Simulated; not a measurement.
# LiCs2F6Ga, PBE: a self-consistent calculation at fixed positions

Program: an electronic-structure code (development build), plane waves with its own PAW datasets. The cell is strained, with displaced atoms. It was generated, and needn't be a real material.

## Input

Lengths are in Å, energies in eV and positions fractional. Keys for the starting density, mixing and convergence are left out.

```yaml
crystal:
  lattice:
    - [2.885829, 5.399298, -0.113512]
    - [-3.327096, 5.654064, -0.207519]
    - [0.076512, -0.150852, 5.035418]
  atoms:
    - { symbol: Li, position: [0.020626, 0.994495, 0.510895] }
    - { symbol: Cs, position: [0.325947, 0.343003, 0.273682] }
    - { symbol: Cs, position: [0.671706, 0.66873, 0.725603] }
    - { symbol: F, position: [0.13273, 0.163173, 0.782353] }
    - { symbol: F, position: [0.723387, 0.139813, 0.745231] }
    - { symbol: F, position: [0.141525, 0.717241, 0.762874] }
    - { symbol: F, position: [0.267782, 0.857937, 0.240751] }
    - { symbol: F, position: [0.848527, 0.857884, 0.221787] }
    - { symbol: F, position: [0.856798, 0.286081, 0.2467] }
    - { symbol: Ga, position: [0.998682, 0.007414, 0.997921] }
kpoints:
  mp_grid: { grid: [4, 3, 4], shift: [0.5, 0.5, 0.5] }
magnetization:
  spin_polarized: false
scf:
  occupations: { method: fermi_dirac }
  lower_state_search: "off"
hamiltonian:
  pseudopotentials: { kind: paw }
  xc: pbe
basis:
  ecutwfc: 420
```

## Result

- Free energy: -20190.5828 eV per cell, -2019.0583 eV per atom (its zero depends on the PAW datasets)
- Energy extrapolated to zero smearing: -20190.5828 eV per cell
- Valence electrons: 76
- k-points at the start of the run: 24
- Spin: not polarised

Electrons near each atom are the smooth valence density's integral over a sphere (radii in Å: Li 1.40, Cs 1.40, F 0.96, Ga 1.40). The spheres may overlap, only waves up to 11 Å⁻¹ are summed, and the values aren't ionic charges.

| Atom | Electrons |
|---|---|
| Li 1 | 3.68 |
| Cs 2 | 6.70 |
| Cs 3 | 6.70 |
| F 4 | 6.70 |
| F 5 | 6.71 |
| F 6 | 6.71 |
| F 7 | 6.73 |
| F 8 | 6.69 |
| F 9 | 6.70 |
| Ga 10 | 12.87 |

Long-wave Fourier components of the smooth valence density, as its integral over the cell times exp(-iG·r), in electrons:

| h k l | d, Å | Re | Im |
|---|---|---|---|
| 0 1 0 | 5.593 | 20.2 | -0.61 |
| 1 1 0 | 5.506 | 20.7 | -0.13 |
| 1 0 0 | 5.225 | 22.4 | 0.27 |
| 0 0 1 | 5.027 | 10.1 | 0.23 |
| 0 1 -1 | 3.842 | 9.99 | -0.09 |
| 1 1 -1 | 3.823 | 7.73 | -0.17 |
| 0 1 1 | 3.644 | 9.79 | 0.06 |
| 1 0 -1 | 3.631 | 10.7 | -0.94 |
| 1 0 1 | 3.615 | 9.51 | -0.09 |
| 1 1 1 | 3.611 | 8.40 | -0.69 |
| 1 2 0 | 3.274 | 8.49 | 0.07 |
| 1 -1 0 | 3.098 | 8.77 | 1.52 |
| 2 1 0 | 3.054 | 8.78 | -1.92 |
| 1 2 -1 | 2.829 | 4.53 | -0.43 |

This state isn't known to be the ground state.
